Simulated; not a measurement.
# HoBi, PBE: a self-consistent calculation at fixed positions

Program: an electronic-structure code (development build), plane waves with its own PAW datasets. The cell is a known structure type with other elements put in, then strained and with its atoms displaced. It was generated, and needn't be a real material.

## Input

Lengths are in Å, energies in eV and positions fractional. Keys for the starting density, mixing and convergence are left out.

```yaml
crystal:
  lattice:
    - [0.08184, 3.199915, 3.191876]
    - [3.220159, 0.024192, 3.249525]
    - [3.244636, 3.282041, -0.000285]
  atoms:
    - { symbol: Ho, position: [0.951167, 0.030761, 0.0328] }
    - { symbol: Bi, position: [0.568728, 0.525497, 0.427085] }
kpoints:
  mp_grid: { grid: [5, 5, 5], shift: [0.0, 0.5, 0.5] }
magnetization:
  spin_polarized: false
scf:
  occupations: { method: fermi_dirac }
  lower_state_search: "off"
hamiltonian:
  pseudopotentials: { kind: paw }
  xc: pbe
basis:
  ecutwfc: 420
```

## Result

- Free energy: -23714.6259 eV per cell, -11857.3130 eV per atom (its zero depends on the PAW datasets)
- Energy extrapolated to zero smearing: -23714.2807 eV per cell
- Valence electrons: 36
- k-points at the start of the run: 63
- Spin: not polarised

Electrons near each atom are the smooth valence density's integral over a sphere (radii in Å: Ho 1.40, Bi 1.40). The spheres may overlap, only waves up to 11 Å⁻¹ are summed, and the values aren't ionic charges.

| Atom | Electrons |
|---|---|
| Ho 1 | 18.92 |
| Bi 2 | 13.04 |

Long-wave Fourier components of the smooth valence density, as its integral over the cell times exp(-iG·r), in electrons:

| h k l | d, Å | Re | Im |
|---|---|---|---|
| 1 1 1 | 3.751 | 5.68 | -0.12 |
| 0 0 1 | 3.751 | 6.32 | -7.52 |
| 0 1 0 | 3.713 | 5.49 | -1.40 |
| 1 0 0 | 3.625 | 5.81 | 8.61 |
| 1 0 1 | 3.227 | 22.7 | 1.65 |
| 1 1 0 | 3.220 | 21.1 | -3.15 |
| 0 1 1 | 3.190 | 21.0 | -2.99 |
| 1 1 2 | 2.307 | 15.8 | -1.49 |
| 0 1 -1 | 2.301 | 15.5 | -3.05 |
| 1 2 1 | 2.287 | 15.7 | -4.64 |
| 2 1 1 | 2.259 | 15.1 | -0.57 |
| 1 0 -1 | 2.246 | 12.7 | 1.16 |
| 1 -1 0 | 2.232 | 14.4 | 3.71 |
| 1 0 2 | 1.968 | 5.58 | -2.99 |

This state isn't known to be the ground state.
